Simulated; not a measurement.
# AgEr, PBE: a self-consistent calculation at fixed positions

Program: an electronic-structure code (development build), plane waves with its own PAW datasets. The cell is strained, with displaced atoms. It was generated, and needn't be a real material.

## Input

Lengths are in Å, energies in eV and positions fractional. Keys for the starting density, mixing and convergence are left out.

```yaml
crystal:
  lattice:
    - [3.628838, -0.010482, -0.067097]
    - [-0.010482, 3.561772, 0.043489]
    - [-0.067097, 0.043489, 3.435666]
  atoms:
    - { symbol: Ag, position: [0.009608, 0.991765, 0.021364] }
    - { symbol: Er, position: [0.490527, 0.489761, 0.487901] }
kpoints:
  mp_grid: { grid: [5, 5, 5], shift: [0.0, 0.0, 0.0] }
magnetization:
  spin_polarized: false
scf:
  occupations: { method: fermi_dirac }
  lower_state_search: "off"
hamiltonian:
  pseudopotentials: { kind: paw }
  xc: pbe
basis:
  ecutwfc: 420
```

## Result

- Free energy: -19677.2387 eV per cell, -9838.6193 eV per atom (its zero depends on the PAW datasets)
- Energy extrapolated to zero smearing: -19676.9601 eV per cell
- Valence electrons: 41
- k-points at the start of the run: 63
- Spin: not polarised

Electrons near each atom are the smooth valence density's integral over a sphere (radii in Å: Ag 1.40, Er 1.40). The spheres may overlap, only waves up to 11 Å⁻¹ are summed, and the values aren't ionic charges.

| Atom | Electrons |
|---|---|
| Ag 1 | 18.18 |
| Er 2 | 20.05 |

Long-wave Fourier components of the smooth valence density, as its integral over the cell times exp(-iG·r), in electrons:

| h k l | d, Å | Re | Im |
|---|---|---|---|
| 1 0 0 | 3.627 | -1.96 | -1.83 |
| 0 1 0 | 3.561 | -1.93 | -0.30 |
| 0 0 1 | 3.433 | -2.01 | -3.05 |
| 1 -1 0 | 2.547 | 23.9 | -1.29 |
| 1 0 -1 | 2.542 | 23.9 | 0.59 |
| 1 1 0 | 2.534 | 23.7 | 1.50 |
| 0 1 1 | 2.503 | 23.4 | 0.90 |
| 1 0 1 | 2.447 | 22.8 | -0.35 |
| 0 1 -1 | 2.442 | 22.9 | 1.80 |
| 1 -1 -1 | 2.091 | -2.06 | 1.07 |
| 1 1 -1 | 2.048 | -2.14 | 0.56 |
| 1 1 1 | 2.030 | -1.96 | -3.29 |
| 1 -1 1 | 2.004 | -2.30 | -2.76 |
| 2 0 0 | 1.813 | 16.2 | 0.21 |

This state isn't known to be the ground state.
